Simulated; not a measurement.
# Sr2B2, PBE: a self-consistent calculation at fixed positions

Program: an electronic-structure code (development build), plane waves with its own PAW datasets. The cell is a known structure type with other elements put in, at an estimated volume. It was generated, and needn't be a real material.

## Input

Lengths are in Å, energies in eV and positions fractional. Keys for the starting density, mixing and convergence are left out.

```yaml
crystal:
  lattice:
    - [4.470488, 0.0, 0.0]
    - [2.235244, -5.243337, 0.0]
    - [0.0, 0.0, -3.73929]
  atoms:
    - { symbol: Sr, position: [0.36, 0.28, 0.75] }
    - { symbol: Sr, position: [0.64, 0.72, 0.25] }
    - { symbol: B, position: [0.066, 0.868, 0.75] }
    - { symbol: B, position: [0.934, 0.132, 0.25] }
kpoints:
  mp_grid: { grid: [5, 4, 5], shift: [0.5, 0.5, 0.0] }
magnetization:
  spin_polarized: false
scf:
  occupations: { method: cold, width: 0.0103 }
  lower_state_search: "off"
hamiltonian:
  pseudopotentials: { kind: paw }
  xc: pbe
basis:
  ecutwfc: 420
```

## Result

- Free energy: -7397.4632 eV per cell, -1849.3658 eV per atom (its zero depends on the PAW datasets)
- Energy extrapolated to zero smearing: -7397.4633 eV per cell
- Valence electrons: 26
- k-points at the start of the run: 30
- Spin: not polarised

Electrons near each atom are the smooth valence density's integral over a sphere (radii in Å: Sr 1.40, B 1.15). The spheres may overlap, only waves up to 11 Å⁻¹ are summed, and the values aren't ionic charges.

| Atom | Electrons |
|---|---|
| Sr 1 | 8.11 |
| Sr 2 | 8.11 |
| B 3 | 2.32 |
| B 4 | 2.32 |

Long-wave Fourier components of the smooth valence density, as its integral over the cell times exp(-iG·r), in electrons:

| h k l | d, Å | Re | Im |
|---|---|---|---|
| 0 1 0 | 5.243 | 0.51 | 0.00 |
| 1 0 0 | 4.112 | -4.24 | 0.00 |
| 1 1 0 | 4.112 | -4.24 | 0.00 |
| 0 1 1 | 3.044 | 7.14 | 0.00 |
| 0 1 -1 | 3.044 | -7.14 | 0.00 |
| 1 0 1 | 2.767 | 7.50 | 0.00 |
| 1 0 -1 | 2.767 | -7.50 | 0.00 |
| 1 1 1 | 2.767 | -7.50 | 0.00 |
| 1 1 -1 | 2.767 | 7.50 | 0.00 |
| 1 2 0 | 2.754 | 7.85 | 0.00 |
| 1 -1 0 | 2.754 | 7.85 | 0.00 |
| 0 2 0 | 2.622 | -7.68 | 0.00 |
| 2 1 0 | 2.235 | 6.97 | 0.00 |
| 1 2 1 | 2.217 | -3.85 | 0.00 |

This state isn't known to be the ground state.
